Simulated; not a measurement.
# FeKS2O8, a composed functional: a self-consistent calculation at fixed positions

Program: an electronic-structure code (development build), plane waves with its own PAW datasets. The cell is strained, with displaced atoms. It was generated, and needn't be a real material.

## Input

Lengths are in Å, energies in eV and positions fractional. Keys for the starting density, mixing and convergence are left out.

```yaml
crystal:
  lattice:
    - [4.042045, 2.586332, -0.089871]
    - [3.99, -2.503997, -0.066766]
    - [0.813729, 0.041985, -7.679304]
  atoms:
    - { symbol: Fe, position: [0.004041, 0.994922, 0.003826] }
    - { symbol: K, position: [0.992079, 0.007352, 0.518017] }
    - { symbol: S, position: [0.383997, 0.377492, 0.789519] }
    - { symbol: S, position: [0.636935, 0.629768, 0.210534] }
    - { symbol: O, position: [0.230066, 0.252367, 0.93754] }
    - { symbol: O, position: [0.766449, 0.753641, 0.052326] }
    - { symbol: O, position: [0.313708, 0.313882, 0.639262] }
    - { symbol: O, position: [0.684512, 0.670839, 0.380212] }
    - { symbol: O, position: [0.708229, 0.241028, 0.822744] }
    - { symbol: O, position: [0.772412, 0.286467, 0.192154] }
    - { symbol: O, position: [0.308227, 0.753724, 0.179396] }
    - { symbol: O, position: [0.228845, 0.718254, 0.828428] }
kpoints:
  mp_grid: { grid: [4, 4, 3], shift: [0.0, 0.0, 0.0] }
magnetization:
  spin_polarized: false
scf:
  occupations: { method: fermi_dirac }
  lower_state_search: "off"
hamiltonian:
  pseudopotentials: { kind: paw }
  xc: { exchange: r2scan, correlation: pbe }
basis:
  ecutwfc: 500
```

## Result

- Free energy: -12385.3265 eV per cell, -1032.1105 eV per atom (its zero depends on the PAW datasets)
- Energy extrapolated to zero smearing: -12385.2439 eV per cell
- Valence electrons: 85
- k-points at the start of the run: 26
- Spin: not polarised

Electrons near each atom are the smooth valence density's integral over a sphere (radii in Å: Fe 1.40, K 1.40, S 1.32, O 0.95). The spheres may overlap, only waves up to 11 Å⁻¹ are summed, and the values aren't ionic charges.

| Atom | Electrons |
|---|---|
| Fe 1 | 16.27 |
| K 2 | 7.83 |
| S 3 | 10.88 |
| S 4 | 10.55 |
| O 5 | 6.00 |
| O 6 | 5.99 |
| O 7 | 6.18 |
| O 8 | 6.07 |
| O 9 | 6.05 |
| O 10 | 6.02 |
| O 11 | 6.03 |
| O 12 | 6.02 |

Long-wave Fourier components of the smooth valence density, as its integral over the cell times exp(-iG·r), in electrons:

| h k l | d, Å | Re | Im |
|---|---|---|---|
| 0 0 1 | 7.662 | 22.2 | 0.99 |
| 1 0 0 | 4.327 | 9.88 | 0.41 |
| 0 1 0 | 4.252 | 8.26 | -0.01 |
| 1 1 0 | 3.985 | 21.1 | -0.69 |
| 1 0 1 | 3.895 | 23.7 | -0.90 |
| 0 0 2 | 3.831 | 7.08 | -0.42 |
| 0 1 1 | 3.815 | 22.4 | 1.77 |
| 1 1 1 | 3.731 | -7.56 | 0.59 |
| 1 0 -1 | 3.653 | -6.20 | -1.75 |
| 0 1 -1 | 3.628 | -6.43 | 0.35 |
| 1 1 -1 | 3.368 | 25.2 | 0.86 |
| 1 0 2 | 2.981 | 19.7 | -1.01 |
| 1 1 2 | 2.951 | -0.17 | -0.70 |
| 0 1 2 | 2.934 | 19.4 | 0.02 |

This state isn't known to be the ground state.
